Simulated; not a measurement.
# Se4Au2O10, a composed functional: a self-consistent calculation at fixed positions

Program: an electronic-structure code (development build), plane waves with its own PAW datasets. The cell is a known structure type with other elements put in, at an estimated volume, with no exact symmetry. It was generated, and needn't be a real material.

## Input

Lengths are in Å, energies in eV and positions fractional. Keys for the starting density, mixing and convergence are left out.

```yaml
crystal:
  lattice:
    - [0.06075089, 5.53998169, 0.01627284]
    - [6.03768125, -2.70323346, 0.02979505]
    - [2.15911457, 0.00413441, -6.72247671]
  atoms:
    - { symbol: Se, position: [0.437068, 0.713286, 0.308943] }
    - { symbol: Se, position: [0.73511, 0.270646, 0.180618] }
    - { symbol: Se, position: [0.573086, 0.308252, 0.678659] }
    - { symbol: Se, position: [0.290983, 0.713974, 0.795655] }
    - { symbol: Au, position: [0.026006, 0.004291, 0.51841] }
    - { symbol: Au, position: [6.8e-05, 0.990022, 0.011276] }
    - { symbol: O, position: [0.636271, 0.73664, 0.511615] }
    - { symbol: O, position: [0.873972, 0.25726, 0.985599] }
    - { symbol: O, position: [0.330492, 0.250352, 0.488554] }
    - { symbol: O, position: [0.07404, 0.741603, 0.991998] }
    - { symbol: O, position: [0.450492, 0.015764, 0.22475] }
    - { symbol: O, position: [0.55616, 0.005873, 0.762049] }
    - { symbol: O, position: [0.640082, 0.756498, 0.119495] }
    - { symbol: O, position: [0.925981, 0.261652, 0.363081] }
    - { symbol: O, position: [0.363655, 0.263999, 0.860186] }
    - { symbol: O, position: [0.090784, 0.756675, 0.613841] }
kpoints:
  mp_grid: { grid: [4, 3, 3], shift: [0.5, 0.0, 0.5] }
magnetization:
  spin_polarized: false
scf:
  occupations: { method: fermi_dirac }
  lower_state_search: "off"
hamiltonian:
  pseudopotentials: { kind: paw }
  xc: { exchange: { pbe: 0.75, rpw86: 0.25 }, correlation: lda }
basis:
  ecutwfc: 420
```

## Result

- Free energy: -54331.3185 eV per cell, -3395.7074 eV per atom (its zero depends on the PAW datasets)
- Energy extrapolated to zero smearing: -54331.2559 eV per cell
- Valence electrons: 162
- k-points at the start of the run: 18
- Spin: not polarised

Electrons near each atom are the smooth valence density's integral over a sphere (radii in Å: Se 1.40, Au 1.40, O 0.95). The spheres may overlap, only waves up to 11 Å⁻¹ are summed, and the values aren't ionic charges.

| Atom | Electrons |
|---|---|
| Se 1 | 16.20 |
| Se 2 | 17.09 |
| Se 3 | 16.11 |
| Se 4 | 15.68 |
| Au 5 | 18.79 |
| Au 6 | 18.25 |
| O 7 | 5.68 |
| O 8 | 5.89 |
| O 9 | 5.83 |
| O 10 | 5.72 |
| O 11 | 5.81 |
| O 12 | 5.72 |
| O 13 | 5.89 |
| O 14 | 5.83 |
| O 15 | 5.87 |
| O 16 | 5.94 |

Long-wave Fourier components of the smooth valence density, as its integral over the cell times exp(-iG·r), in electrons:

| h k l | d, Å | Re | Im |
|---|---|---|---|
| 0 0 1 | 6.736 | 0.01 | 1.82 |
| 0 1 0 | 5.788 | 29.1 | 0.13 |
| 0 1 1 | 5.234 | 1.13 | -1.99 |
| 1 0 0 | 5.041 | -3.28 | -0.81 |
| 1 -1 0 | 4.953 | -2.06 | -0.60 |
| 1 0 1 | 4.303 | 29.1 | 5.20 |
| 1 -1 -1 | 4.271 | -35.6 | -0.52 |
| 0 1 -1 | 3.855 | 4.20 | 1.93 |
| 1 0 -1 | 3.813 | -8.26 | 7.29 |
| 1 -1 1 | 3.758 | 7.27 | 3.60 |
| 0 1 2 | 3.385 | 12.8 | -5.28 |
| 0 0 2 | 3.368 | 1.76 | -7.91 |
| 1 1 1 | 3.212 | -21.8 | 8.10 |
| 1 1 0 | 3.200 | 47.5 | -3.13 |

This state isn't known to be the ground state.
